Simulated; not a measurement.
# K2F6RhHo, r2SCAN: a self-consistent calculation at fixed positions

Program: an electronic-structure code (development build), plane waves with its own PAW datasets. The cell is a known structure type with other elements put in, at an estimated volume. It was generated, and needn't be a real material.

## Input

Lengths are in Å, energies in eV and positions fractional. Keys for the starting density, mixing and convergence are left out.

```yaml
crystal:
  lattice:
    - [0.0, 4.237887, 4.237887]
    - [4.237887, 0.0, 4.237887]
    - [4.237887, 4.237887, 0.0]
  atoms:
    - { symbol: K, position: [0.25, 0.25, 0.25] }
    - { symbol: K, position: [0.75, 0.75, 0.75] }
    - { symbol: F, position: [0.762, 0.238, 0.238] }
    - { symbol: F, position: [0.238, 0.762, 0.238] }
    - { symbol: F, position: [0.238, 0.762, 0.762] }
    - { symbol: F, position: [0.762, 0.238, 0.762] }
    - { symbol: F, position: [0.238, 0.238, 0.762] }
    - { symbol: F, position: [0.762, 0.762, 0.238] }
    - { symbol: Rh, position: [0.0, 0.0, 0.0] }
    - { symbol: Ho, position: [0.5, 0.5, 0.5] }
kpoints:
  mp_grid: { grid: [4, 4, 4], shift: [0.0, 0.0, 0.0] }
magnetization:
  spin_polarized: false
scf:
  occupations: { method: fermi_dirac }
  lower_state_search: standard
hamiltonian:
  pseudopotentials: { kind: paw }
  xc: r2scan
basis:
  ecutwfc: 500
```

## Result

- Free energy: -25696.2780 eV per cell, -2569.6278 eV per atom (its zero depends on the PAW datasets)
- Energy extrapolated to zero smearing: -25696.0298 eV per cell
- Valence electrons: 98
- k-points at the start of the run: 36 (the crystal's symmetry wasn't imposed)
- Spin: not polarised

Electrons near each atom are the smooth valence density's integral over a sphere (radii in Å: K 1.40, F 0.96, Rh 1.40, Ho 1.40). The spheres may overlap, only waves up to 11 Å⁻¹ are summed, and the values aren't ionic charges.

| Atom | Electrons |
|---|---|
| K 1 | 7.80 |
| K 2 | 7.80 |
| F 3 | 6.78 |
| F 4 | 6.78 |
| F 5 | 6.78 |
| F 6 | 6.78 |
| F 7 | 6.78 |
| F 8 | 6.78 |
| Rh 9 | 16.68 |
| Ho 10 | 19.20 |

Long-wave Fourier components of the smooth valence density, as its integral over the cell times exp(-iG·r), in electrons:

| h k l | d, Å | Re | Im |
|---|---|---|---|
| 0 0 1 | 4.894 | -0.32 | 0.00 |
| 0 1 0 | 4.894 | -0.32 | 0.00 |
| 1 0 0 | 4.894 | -0.32 | 0.00 |
| 1 1 1 | 4.894 | -0.32 | 0.00 |
| 0 1 1 | 4.238 | 29.5 | 0.00 |
| 1 0 1 | 4.238 | 29.5 | 0.00 |
| 1 1 0 | 4.238 | 29.5 | 0.00 |
| 0 1 -1 | 2.997 | 23.7 | 0.00 |
| 1 0 -1 | 2.997 | 23.7 | 0.00 |
| 1 1 2 | 2.997 | 23.7 | 0.00 |
| 1 -1 0 | 2.997 | 23.7 | 0.00 |
| 1 2 1 | 2.997 | 23.7 | 0.00 |
| 2 1 1 | 2.997 | 23.7 | 0.00 |
| 0 1 2 | 2.555 | -3.65 | 0.00 |

This state isn't known to be the ground state.
